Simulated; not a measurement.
# Cs4In6, a composed functional: a self-consistent calculation at fixed positions

Program: an electronic-structure code (development build), plane waves with its own PAW datasets. The cell is strained, with displaced atoms. It was generated, and needn't be a real material.

## Input

Lengths are in Å, energies in eV and positions fractional. Keys for the starting density, mixing and convergence are left out.

```yaml
crystal:
  lattice:
    - [0.006878, 6.948571, -0.059747]
    - [6.919213, 0.006878, 0.020802]
    - [3.438192, 3.54911, -8.348005]
  atoms:
    - { symbol: Cs, position: [0.263415, 0.746161, 0.496601] }
    - { symbol: In, position: [0.004959, 0.283187, 0.011073] }
    - { symbol: In, position: [0.70112, 0.023538, 0.988056] }
    - { symbol: In, position: [0.995409, 0.713124, 0.015519] }
    - { symbol: In, position: [0.316314, 0.015976, 0.976848] }
    - { symbol: In, position: [0.145295, 0.146664, 0.719826] }
    - { symbol: In, position: [0.857202, 0.873605, 0.274366] }
    - { symbol: Cs, position: [0.397774, 0.383146, 0.220466] }
    - { symbol: Cs, position: [0.605784, 0.607083, 0.779261] }
    - { symbol: Cs, position: [0.748248, 0.258348, 0.508907] }
kpoints:
  mp_grid: { grid: [3, 3, 2], shift: [0.0, 0.0, 0.0] }
magnetization:
  spin_polarized: false
scf:
  occupations: { method: fermi_dirac }
  lower_state_search: "off"
hamiltonian:
  pseudopotentials: { kind: paw }
  xc: { exchange: slater, correlation: none }
basis:
  ecutwfc: 420
```

## Result

- Free energy: -53422.9388 eV per cell, -5342.2939 eV per atom (its zero depends on the PAW datasets)
- Energy extrapolated to zero smearing: -53422.9055 eV per cell
- Valence electrons: 114
- k-points at the start of the run: 10
- Spin: not polarised

Electrons near each atom are the smooth valence density's integral over a sphere (radii in Å: Cs 1.40, In 1.40). The spheres may overlap, only waves up to 11 Å⁻¹ are summed, and the values aren't ionic charges.

| Atom | Electrons |
|---|---|
| Cs 1 | 6.63 |
| In 2 | 11.49 |
| In 3 | 11.50 |
| In 4 | 11.46 |
| In 5 | 11.52 |
| In 6 | 11.42 |
| In 7 | 11.43 |
| Cs 8 | 6.63 |
| Cs 9 | 6.63 |
| Cs 10 | 6.63 |

Long-wave Fourier components of the smooth valence density, as its integral over the cell times exp(-iG·r), in electrons:

| h k l | d, Å | Re | Im |
|---|---|---|---|
| 0 0 1 | 8.328 | 31.3 | 0.82 |
| 1 0 1 | 6.452 | 20.7 | -2.08 |
| 0 1 0 | 6.403 | 21.6 | -4.13 |
| 0 1 1 | 6.376 | 22.9 | -0.98 |
| 1 0 0 | 6.373 | 17.3 | 0.47 |
| 1 1 1 | 4.908 | 9.70 | 0.68 |
| 1 -1 0 | 4.898 | 9.00 | 0.45 |
| 1 0 2 | 4.374 | 2.57 | -4.75 |
| 0 1 -1 | 4.343 | 2.57 | -3.43 |
| 0 1 2 | 4.317 | 2.09 | 3.10 |
| 1 0 -1 | 4.301 | 0.02 | 3.20 |
| 1 -1 1 | 4.252 | -1.82 | -1.44 |
| 1 1 2 | 4.243 | -1.05 | -0.25 |
| 1 1 0 | 4.214 | -3.04 | 0.91 |

This state isn't known to be the ground state.
